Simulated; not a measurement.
# F6AsRb, r2SCAN: a self-consistent calculation at fixed positions

Program: an electronic-structure code (development build), plane waves with its own PAW datasets. The cell is a known structure type with other elements put in, at an estimated volume. It was generated, and needn't be a real material.

## Input

Lengths are in Å, energies in eV and positions fractional. Keys for the starting density, mixing and convergence are left out.

```yaml
crystal:
  lattice:
    - [3.76657, 2.17463, 2.471089]
    - [-3.76657, 2.17463, 2.471089]
    - [0.0, -4.349261, 2.471089]
  atoms:
    - { symbol: F, position: [0.265, 0.265, 0.926] }
    - { symbol: F, position: [0.926, 0.265, 0.265] }
    - { symbol: F, position: [0.265, 0.926, 0.265] }
    - { symbol: F, position: [0.074, 0.735, 0.735] }
    - { symbol: F, position: [0.735, 0.735, 0.074] }
    - { symbol: F, position: [0.735, 0.074, 0.735] }
    - { symbol: As, position: [0.0, 0.0, 0.0] }
    - { symbol: Rb, position: [0.5, 0.5, 0.5] }
kpoints:
  mp_grid: { grid: [4, 4, 4], shift: [0.0, 0.0, 0.0] }
magnetization:
  spin_polarized: false
scf:
  occupations: { method: gaussian, width: 0.2956 }
  lower_state_search: "off"
hamiltonian:
  pseudopotentials: { kind: paw }
  xc: r2scan
basis:
  ecutwfc: 500
```

## Result

- Free energy: -13003.8883 eV per cell, -1625.4860 eV per atom (its zero depends on the PAW datasets)
- Energy extrapolated to zero smearing: -13003.8883 eV per cell
- Valence electrons: 66
- k-points at the start of the run: 13
- Spin: not polarised

Electrons near each atom are the smooth valence density's integral over a sphere (radii in Å: F 0.96, As 1.40, Rb 1.40). The spheres may overlap, only waves up to 11 Å⁻¹ are summed, and the values aren't ionic charges.

| Atom | Electrons |
|---|---|
| F 1 | 6.70 |
| F 2 | 6.70 |
| F 3 | 6.70 |
| F 4 | 6.70 |
| F 5 | 6.70 |
| F 6 | 6.70 |
| As 7 | 15.41 |
| Rb 8 | 7.46 |

Long-wave Fourier components of the smooth valence density, as the integral over the cell of the density times exp(-iG·r), in electrons:

| h k l | d, Å | Re | Im |
|---|---|---|---|
| 0 0 1 | 4.897 | 14.8 | 0.00 |
| 0 1 0 | 4.897 | 14.8 | 0.00 |
| 1 0 0 | 4.897 | 14.8 | 0.00 |
| 0 1 -1 | 3.767 | 15.5 | 0.00 |
| 1 0 -1 | 3.767 | 15.5 | 0.00 |
| 1 -1 0 | 3.767 | 15.5 | 0.00 |
| 1 1 0 | 3.223 | 11.7 | 0.00 |
| 0 1 1 | 3.223 | 11.7 | 0.00 |
| 1 0 1 | 3.223 | 11.7 | 0.00 |
| 1 1 -1 | 2.986 | 16.2 | 0.00 |
| 1 -1 1 | 2.986 | 16.2 | 0.00 |
| 1 -1 -1 | 2.986 | 16.2 | 0.00 |
| 1 1 1 | 2.471 | -22.4 | 0.00 |
| 0 0 2 | 2.449 | -1.67 | 0.00 |

This state isn't known to be the ground state.
